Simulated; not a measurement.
# Si2Ti6B, PBE: a self-consistent calculation at fixed positions

Program: an electronic-structure code (development build), plane waves with its own PAW datasets. The cell is strained, with displaced atoms. It was generated, and needn't be a real material.

## Input

Lengths are in Å, energies in eV and positions fractional. Keys for the starting density, mixing and convergence are left out.

```yaml
crystal:
  lattice:
    - [3.46636, 5.921046, -0.144436]
    - [-3.37768, 5.869847, 0.020787]
    - [-0.08108, -0.035033, 3.524691]
  atoms:
    - { symbol: Si, position: [0.339131, 0.308087, 0.486597] }
    - { symbol: Si, position: [0.611748, 0.673759, 0.496888] }
    - { symbol: Ti, position: [0.635558, 0.393358, 0.016765] }
    - { symbol: Ti, position: [0.395131, 0.97948, 0.015615] }
    - { symbol: Ti, position: [0.036488, 0.583103, 0.973356] }
    - { symbol: Ti, position: [0.235903, 0.744085, 0.516146] }
    - { symbol: Ti, position: [0.728232, 0.04066, 0.464638] }
    - { symbol: Ti, position: [0.002897, 0.273055, 0.511096] }
    - { symbol: B, position: [0.958479, 0.019671, 0.931352] }
kpoints:
  mp_grid: { grid: [3, 3, 5], shift: [0.0, 0.5, 0.5] }
magnetization:
  spin_polarized: false
scf:
  occupations: { method: fermi_dirac }
  lower_state_search: "off"
hamiltonian:
  pseudopotentials: { kind: paw }
  xc: pbe
basis:
  ecutwfc: 420
```

## Result

- Free energy: -16428.6970 eV per cell, -1825.4108 eV per atom (its zero depends on the PAW datasets)
- Energy extrapolated to zero smearing: -16428.5407 eV per cell
- Valence electrons: 83
- k-points at the start of the run: 23
- Spin: not polarised

Electrons near each atom are the smooth valence density's integral over a sphere (radii in Å: Si 1.40, Ti 1.40, B 1.15). The spheres may overlap, only waves up to 11 Å⁻¹ are summed, and the values aren't ionic charges.

| Atom | Electrons |
|---|---|
| Si 1 | 3.70 |
| Si 2 | 3.67 |
| Ti 3 | 11.01 |
| Ti 4 | 10.92 |
| Ti 5 | 10.84 |
| Ti 6 | 11.02 |
| Ti 7 | 11.08 |
| Ti 8 | 11.02 |
| B 9 | 2.71 |

Long-wave Fourier components of the smooth valence density, as its integral over the cell times exp(-iG·r), in electrons:

| h k l | d, Å | Re | Im |
|---|---|---|---|
| 1 0 0 | 5.952 | 3.54 | -1.10 |
| 1 1 0 | 5.894 | 5.23 | -0.99 |
| 0 1 0 | 5.878 | 1.40 | -2.91 |
| 0 0 1 | 3.521 | -1.65 | -0.11 |
| 2 1 0 | 3.428 | -11.1 | 7.53 |
| 1 -1 0 | 3.419 | -22.0 | 1.58 |
| 1 2 0 | 3.386 | -10.9 | 0.92 |
| 1 0 -1 | 3.100 | -10.4 | -3.58 |
| 0 1 1 | 3.062 | -9.88 | -0.48 |
| 1 1 -1 | 3.050 | -8.45 | -2.00 |
| 1 1 1 | 2.997 | -7.43 | -1.94 |
| 0 1 -1 | 2.981 | -6.51 | 3.78 |
| 2 0 0 | 2.976 | 1.39 | -6.27 |
| 1 0 1 | 2.965 | -5.25 | 3.97 |

This state isn't known to be the ground state.
